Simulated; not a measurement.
# Ru5Dy, PBE: a self-consistent calculation at fixed positions

Program: an electronic-structure code (development build), plane waves with its own PAW datasets. The cell is a known structure type with other elements put in, then strained and with its atoms displaced. It was generated, and needn't be a real material.

## Input

Lengths are in Å, energies in eV and positions fractional. Keys for the starting density, mixing and convergence are left out.

```yaml
crystal:
  lattice:
    - [4.857508, 0.065668, 0.138231]
    - [-2.371884, 4.410396, -0.206587]
    - [0.11268, -0.129397, 4.226403]
  atoms:
    - { symbol: Ru, position: [0.495661, 0.002335, 0.494412] }
    - { symbol: Ru, position: [0.499604, 0.505753, 0.514598] }
    - { symbol: Ru, position: [0.978505, 0.496161, 0.501737] }
    - { symbol: Dy, position: [0.01045, 0.012979, 0.002373] }
    - { symbol: Ru, position: [0.334393, 0.667596, 0.019117] }
    - { symbol: Ru, position: [0.670764, 0.344889, 0.005464] }
kpoints:
  mp_grid: { grid: [4, 4, 4], shift: [0.0, 0.5, 0.0] }
magnetization:
  spin_polarized: false
scf:
  occupations: { method: fermi_dirac }
  lower_state_search: "off"
hamiltonian:
  pseudopotentials: { kind: paw }
  xc: pbe
basis:
  ecutwfc: 420
```

## Result

- Free energy: -39993.3068 eV per cell, -6665.5511 eV per atom (its zero depends on the PAW datasets)
- Energy extrapolated to zero smearing: -39992.8840 eV per cell
- Valence electrons: 100
- k-points at the start of the run: 32
- Spin: not polarised

Electrons near each atom are the smooth valence density's integral over a sphere (radii in Å: Ru 1.40, Dy 1.40). The spheres may overlap, only waves up to 11 Å⁻¹ are summed, and the values aren't ionic charges.

| Atom | Electrons |
|---|---|
| Ru 1 | 15.61 |
| Ru 2 | 15.80 |
| Ru 3 | 15.74 |
| Dy 4 | 18.09 |
| Ru 5 | 15.56 |
| Ru 6 | 15.60 |

Long-wave Fourier components of the smooth valence density, as its integral over the cell times exp(-iG·r), in electrons:

| h k l | d, Å | Re | Im |
|---|---|---|---|
| 0 1 0 | 4.436 | -9.96 | -0.82 |
| 1 0 0 | 4.309 | -9.01 | 0.47 |
| 0 0 1 | 4.215 | 3.20 | -1.30 |
| 1 -1 0 | 4.205 | -8.38 | -1.42 |
| 0 1 -1 | 3.156 | 11.7 | 0.10 |
| 1 -1 1 | 3.101 | 14.1 | 2.78 |
| 1 0 1 | 3.043 | 12.2 | -1.55 |
| 1 0 -1 | 2.984 | 13.5 | -1.77 |
| 0 1 1 | 2.964 | 12.6 | -1.40 |
| 1 -1 -1 | 2.867 | 11.9 | -0.60 |
| 1 1 0 | 2.558 | 19.1 | -4.24 |
| 1 -2 0 | 2.493 | 18.6 | 1.69 |
| 2 -1 0 | 2.425 | 18.4 | -2.10 |
| 1 -2 1 | 2.227 | 30.0 | 0.57 |

This state isn't known to be the ground state.
